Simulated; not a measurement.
# Si2Ag2Sr, PBEsol: a self-consistent calculation at fixed positions

Program: an electronic-structure code (development build), plane waves with its own PAW datasets. The cell matches entry 7209362 of the Crystallography Open Database, at 0.997 times its volume per atom.

## Input

Lengths are in Å, energies in eV and positions fractional. Keys for the starting density, mixing and convergence are left out.

```yaml
crystal:
  lattice:
    - [0.0, 4.375515, 0.0]
    - [4.375515, 0.0, 0.0]
    - [2.187757, 2.187757, -5.234634]
  atoms:
    - { symbol: Si, position: [0.389, 0.389, 0.222] }
    - { symbol: Si, position: [0.611, 0.611, 0.778] }
    - { symbol: Ag, position: [0.75, 0.25, 0.5] }
    - { symbol: Ag, position: [0.25, 0.75, 0.5] }
    - { symbol: Sr, position: [0.0, 0.0, 0.0] }
kpoints:
  mp_grid: { grid: [5, 5, 4], shift: [0.5, 0.5, 0.5] }
magnetization:
  spin_polarized: false
scf:
  occupations: { method: fermi_dirac }
  lower_state_search: "off"
hamiltonian:
  pseudopotentials: { kind: paw }
  xc: pbesol
basis:
  ecutwfc: 420
```

## Result

- Free energy: -19781.4846 eV per cell, -3956.2969 eV per atom (its zero depends on the PAW datasets)
- Energy extrapolated to zero smearing: -19781.4539 eV per cell
- Valence electrons: 56
- k-points at the start of the run: 30
- Spin: not polarised

Electrons near each atom are the smooth valence density's integral over a sphere (radii in Å: Si 1.40, Ag 1.40, Sr 1.40). The spheres may overlap, only waves up to 11 Å⁻¹ are summed, and the values aren't ionic charges.

| Atom | Electrons |
|---|---|
| Si 1 | 3.38 |
| Si 2 | 3.38 |
| Ag 3 | 18.18 |
| Ag 4 | 18.18 |
| Sr 5 | 8.08 |

Long-wave Fourier components of the smooth valence density, as its integral over the cell times exp(-iG·r), in electrons:

| h k l | d, Å | Re | Im |
|---|---|---|---|
| 0 0 1 | 5.235 | -24.5 | 0.00 |
| 0 1 0 | 4.037 | 3.14 | 0.00 |
| 1 0 0 | 4.037 | 3.14 | 0.00 |
| 0 1 1 | 4.037 | 3.13 | 0.00 |
| 1 0 1 | 4.037 | 3.13 | 0.00 |
| 1 1 1 | 3.094 | -18.7 | 0.00 |
| 1 -1 0 | 3.094 | -18.7 | 0.00 |
| 0 1 2 | 2.728 | 4.79 | 0.00 |
| 0 1 -1 | 2.728 | 4.78 | 0.00 |
| 1 0 2 | 2.728 | 4.79 | 0.00 |
| 1 0 -1 | 2.728 | 4.78 | 0.00 |
| 1 1 0 | 2.663 | 27.1 | 0.00 |
| 1 1 2 | 2.663 | 27.1 | 0.00 |
| 1 -1 1 | 2.663 | 27.1 | 0.00 |

This state isn't known to be the ground state.
